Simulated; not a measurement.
# Ge4Tl4, a composed functional: a self-consistent calculation at fixed positions

Program: an electronic-structure code (development build), plane waves with its own PAW datasets. The cell is a known structure type with other elements put in, then strained and with its atoms displaced. It was generated, and needn't be a real material.

## Input

Lengths are in Å, energies in eV and positions fractional. Keys for the starting density, mixing and convergence are left out.

```yaml
crystal:
  lattice:
    - [4.515297, -0.090696, 0.015261]
    - [2.394578, -6.825998, -0.006838]
    - [-0.022579, -0.014179, -6.681053]
  atoms:
    - { symbol: Ge, position: [0.445905, 0.199547, 0.490766] }
    - { symbol: Ge, position: [0.630271, 0.778215, 0.930074] }
    - { symbol: Ge, position: [0.582089, 0.821476, 0.507978] }
    - { symbol: Ge, position: [0.426069, 0.169585, 0.046268] }
    - { symbol: Tl, position: [0.052686, 0.939077, 0.273647] }
    - { symbol: Tl, position: [0.929509, 0.084292, 0.743589] }
    - { symbol: Tl, position: [0.200001, 0.512007, 0.738632] }
    - { symbol: Tl, position: [0.794859, 0.455938, 0.28593] }
kpoints:
  mp_grid: { grid: [3, 2, 2], shift: [0, 0, 0] }
magnetization:
  spin_polarized: false
scf:
  occupations: { method: cold, width: 0.0271 }
hamiltonian:
  pseudopotentials: { kind: paw }
  xc: { exchange: pbesol, correlation: pbesol, exx: { coeff: 0.068 } }
basis:
  ecutwfc: 420
```

## Result

The hybrid ran on the mesh above. Its free energy and density were then corrected to a 4×3×3 mesh, by adding the change that a PBEsol run showed between the two meshes.

- Free energy: -62253.2298 eV per cell, -7781.6537 eV per atom (its zero depends on the PAW datasets)
- Valence electrons: 108
- k-points at the start of the run: 8
- Spin: not polarised

Electrons near each atom are the smooth valence density's integral over a sphere (radii in Å: Ge 1.40, Tl 1.40). The spheres may overlap, only waves up to 11 Å⁻¹ are summed, and the values aren't ionic charges.

| Atom | Electrons |
|---|---|
| Ge 1 | 12.90 |
| Ge 2 | 12.62 |
| Ge 3 | 12.81 |
| Ge 4 | 12.65 |
| Tl 5 | 11.31 |
| Tl 6 | 11.33 |
| Tl 7 | 11.27 |
| Tl 8 | 11.25 |

Long-wave Fourier components of the smooth valence density, as its integral over the cell times exp(-iG·r), in electrons:

| h k l | d, Å | Re | Im |
|---|---|---|---|
| 0 1 0 | 6.777 | 16.1 | -2.95 |
| 0 0 1 | 6.681 | -7.12 | 2.04 |
| 0 1 1 | 4.768 | -4.17 | -0.39 |
| 0 1 -1 | 4.747 | 3.51 | 3.21 |
| 1 1 0 | 4.334 | -19.0 | 2.19 |
| 1 0 0 | 4.231 | -16.0 | 6.05 |
| 1 1 -1 | 3.645 | 7.34 | 2.59 |
| 1 1 1 | 3.627 | -12.5 | -3.78 |
| 1 0 -1 | 3.587 | -2.73 | 0.01 |
| 1 0 1 | 3.562 | 5.59 | -0.39 |
| 0 2 0 | 3.388 | -6.11 | -1.65 |
| 0 0 2 | 3.340 | 5.86 | 6.31 |
| 1 2 0 | 3.259 | 24.2 | -2.24 |
| 1 -1 0 | 3.130 | 9.33 | -0.18 |

This state isn't known to be the ground state.
